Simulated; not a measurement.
# Cu2F8Na4, r2SCAN +U: a self-consistent calculation at fixed positions

Program: an electronic-structure code (development build), plane waves with its own PAW datasets. The cell is strained, with displaced atoms. It was generated, and needn't be a real material.

## Input

Lengths are in Å, energies in eV and positions fractional. Keys for the starting density, mixing and convergence are left out.

```yaml
crystal:
  lattice:
    - [3.401314, -0.097587, -0.035129]
    - [-0.279887, 9.984652, 0.130891]
    - [-0.31412, 0.085603, 5.347381]
  atoms:
    - { symbol: Cu, position: [0.014585, 0.018682, 0.023526] }
    - { symbol: Cu, position: [0.926244, 0.489751, 0.478996] }
    - { symbol: F, position: [0.527267, 0.443152, 0.222177] }
    - { symbol: F, position: [0.423813, 0.930198, 0.226569] }
    - { symbol: F, position: [0.406919, 0.548274, 0.746766] }
    - { symbol: F, position: [0.519538, 0.050804, 0.765067] }
    - { symbol: Na, position: [0.524102, 0.196061, 0.430522] }
    - { symbol: Na, position: [0.481523, 0.677539, 0.071402] }
    - { symbol: Na, position: [0.496078, 0.812157, 0.602057] }
    - { symbol: Na, position: [0.514991, 0.316399, 0.937376] }
    - { symbol: F, position: [0.036383, 0.187426, 0.095429] }
    - { symbol: F, position: [0.955545, 0.708942, 0.364677] }
    - { symbol: F, position: [0.026955, 0.811206, 0.8801] }
    - { symbol: F, position: [0.008216, 0.294662, 0.627537] }
kpoints:
  mp_grid: { grid: [5, 2, 4], shift: [0.0, 0.5, 0.0] }
magnetization:
  spin_polarized: false
scf:
  occupations: { method: gaussian, width: 0.1722 }
  lower_state_search: "off"
hamiltonian:
  pseudopotentials: { kind: paw }
  xc: r2scan
  hubbard:
    projectors: all-electron-ortho-atomic
    sites: [{ species: Cu, l: d, u_eff: 2.93 }]
basis:
  ecutwfc: 500
```

## Result

- Free energy: -25701.9642 eV per cell, -1835.8546 eV per atom (its zero depends on the PAW datasets)
- Energy extrapolated to zero smearing: -25701.8743 eV per cell
- Valence electrons: 130
- k-points at the start of the run: 20
- Spin: not polarised

Electrons near each atom are the smooth valence density's integral over a sphere (radii in Å: Cu 1.40, F 0.96, Na 1.40). The spheres may overlap, only waves up to 11 Å⁻¹ are summed, and the values aren't ionic charges.

| Atom | Electrons |
|---|---|
| Cu 1 | 18.85 |
| Cu 2 | 18.24 |
| F 3 | 6.73 |
| F 4 | 6.68 |
| F 5 | 6.68 |
| F 6 | 6.69 |
| Na 7 | 8.42 |
| Na 8 | 8.42 |
| Na 9 | 8.38 |
| Na 10 | 8.53 |
| F 11 | 6.80 |
| F 12 | 6.68 |
| F 13 | 6.69 |
| F 14 | 6.73 |

Eigenvalues of the Hubbard occupation matrices (for one spin):

- Cu 1 3d: 0.66 0.99 1.00 1.00 1.00
- Cu 2 3d: 0.74 0.99 1.00 1.00 1.00

Long-wave Fourier components of the smooth valence density, as the integral over the cell of the density times exp(-iG·r), in electrons:

| h k l | d, Å | Re | Im |
|---|---|---|---|
| 0 1 0 | 9.970 | 0.08 | -3.03 |
| 0 0 1 | 5.342 | 4.72 | -2.94 |
| 0 2 0 | 4.985 | 10.6 | 0.37 |
| 0 1 1 | 4.763 | 29.2 | 0.23 |
| 0 1 -1 | 4.657 | 28.5 | -1.86 |
| 0 2 1 | 3.695 | -1.54 | -9.08 |
| 0 2 -1 | 3.597 | 6.37 | -1.66 |
| 1 0 0 | 3.390 | 2.09 | 0.89 |
| 0 3 0 | 3.323 | -3.39 | -6.47 |
| 1 -1 0 | 3.264 | 0.18 | -6.13 |
| 1 1 0 | 3.157 | 6.53 | -10.6 |
| 1 0 -1 | 2.954 | -3.15 | -7.27 |
| 1 -1 -1 | 2.882 | 48.9 | 8.95 |
| 1 -2 0 | 2.877 | 13.4 | 5.08 |

This state isn't known to be the ground state.
